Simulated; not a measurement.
# Nd4Pb2Zn10, PBE: a self-consistent calculation at fixed positions

Program: an electronic-structure code (development build), plane waves with its own PAW datasets. The cell matches entry 4335669 of the Crystallography Open Database, at 0.989 times its volume per atom.

## Input

Lengths are in Å, energies in eV and positions fractional. Keys for the starting density, mixing and convergence are left out.

```yaml
crystal:
  lattice:
    - [4.443546, 0.0, 0.0]
    - [2.221773, -8.281453, 0.0]
    - [0.0, 0.0, -9.086282]
  atoms:
    - { symbol: Nd, position: [0.79623, 0.40754, 0.75] }
    - { symbol: Nd, position: [0.20377, 0.59246, 0.25] }
    - { symbol: Nd, position: [0.0, 0.0, 0.0] }
    - { symbol: Nd, position: [0.0, 0.0, 0.5] }
    - { symbol: Pb, position: [0.44645, 0.1071, 0.75] }
    - { symbol: Pb, position: [0.55355, 0.8929, 0.25] }
    - { symbol: Zn, position: [0.18524, 0.62952, 0.89111] }
    - { symbol: Zn, position: [0.81476, 0.37048, 0.39111] }
    - { symbol: Zn, position: [0.81476, 0.37048, 0.10889] }
    - { symbol: Zn, position: [0.18524, 0.62952, 0.60889] }
    - { symbol: Zn, position: [0.34238, 0.31524, 0.98427] }
    - { symbol: Zn, position: [0.65762, 0.68476, 0.48427] }
    - { symbol: Zn, position: [0.65762, 0.68476, 0.01573] }
    - { symbol: Zn, position: [0.34238, 0.31524, 0.51573] }
    - { symbol: Zn, position: [0.60771, 0.78458, 0.75] }
    - { symbol: Zn, position: [0.39229, 0.21542, 0.25] }
kpoints:
  mp_grid: { grid: [4, 2, 2], shift: [0.0, 0.5, 0.5] }
magnetization:
  spin_polarized: false
scf:
  occupations: { method: fermi_dirac }
  lower_state_search: "off"
hamiltonian:
  pseudopotentials: { kind: paw }
  xc: pbe
basis:
  ecutwfc: 420
```

## Result

- Free energy: -86326.3162 eV per cell, -5395.3948 eV per atom (its zero depends on the PAW datasets)
- Energy extrapolated to zero smearing: -86325.0214 eV per cell
- Valence electrons: 204
- k-points at the start of the run: 4
- Spin: not polarised

Electrons near each atom are the smooth valence density's integral over a sphere (radii in Å: Nd 1.40, Pb 1.40, Zn 1.40). The spheres may overlap, only waves up to 11 Å⁻¹ are summed, and the values aren't ionic charges.

| Atom | Electrons |
|---|---|
| Nd 1 | 11.59 |
| Nd 2 | 11.59 |
| Nd 3 | 11.48 |
| Nd 4 | 11.48 |
| Pb 5 | 12.29 |
| Pb 6 | 12.29 |
| Zn 7 | 11.37 |
| Zn 8 | 11.37 |
| Zn 9 | 11.37 |
| Zn 10 | 11.37 |
| Zn 11 | 11.40 |
| Zn 12 | 11.40 |
| Zn 13 | 11.40 |
| Zn 14 | 11.40 |
| Zn 15 | 11.27 |
| Zn 16 | 11.27 |

Long-wave Fourier components of the smooth valence density, as its integral over the cell times exp(-iG·r), in electrons:

| h k l | d, Å | Re | Im |
|---|---|---|---|
| 0 1 0 | 8.281 | -20.5 | 0.00 |
| 0 1 1 | 6.121 | -10.0 | 0.00 |
| 0 1 -1 | 6.121 | 10.0 | 0.00 |
| 0 0 2 | 4.543 | 6.69 | 0.00 |
| 1 0 0 | 4.292 | -16.6 | 0.00 |
| 1 1 0 | 4.292 | -16.6 | 0.00 |
| 0 2 0 | 4.141 | -17.1 | 0.00 |
| 0 1 2 | 3.983 | -7.48 | 0.00 |
| 0 1 -2 | 3.983 | -7.48 | 0.00 |
| 1 0 1 | 3.881 | 3.23 | 0.00 |
| 1 0 -1 | 3.881 | -3.23 | 0.00 |
| 1 1 1 | 3.881 | -3.23 | 0.00 |
| 1 1 -1 | 3.881 | 3.23 | 0.00 |
| 0 2 1 | 3.768 | 15.9 | 0.00 |

This state isn't known to be the ground state.
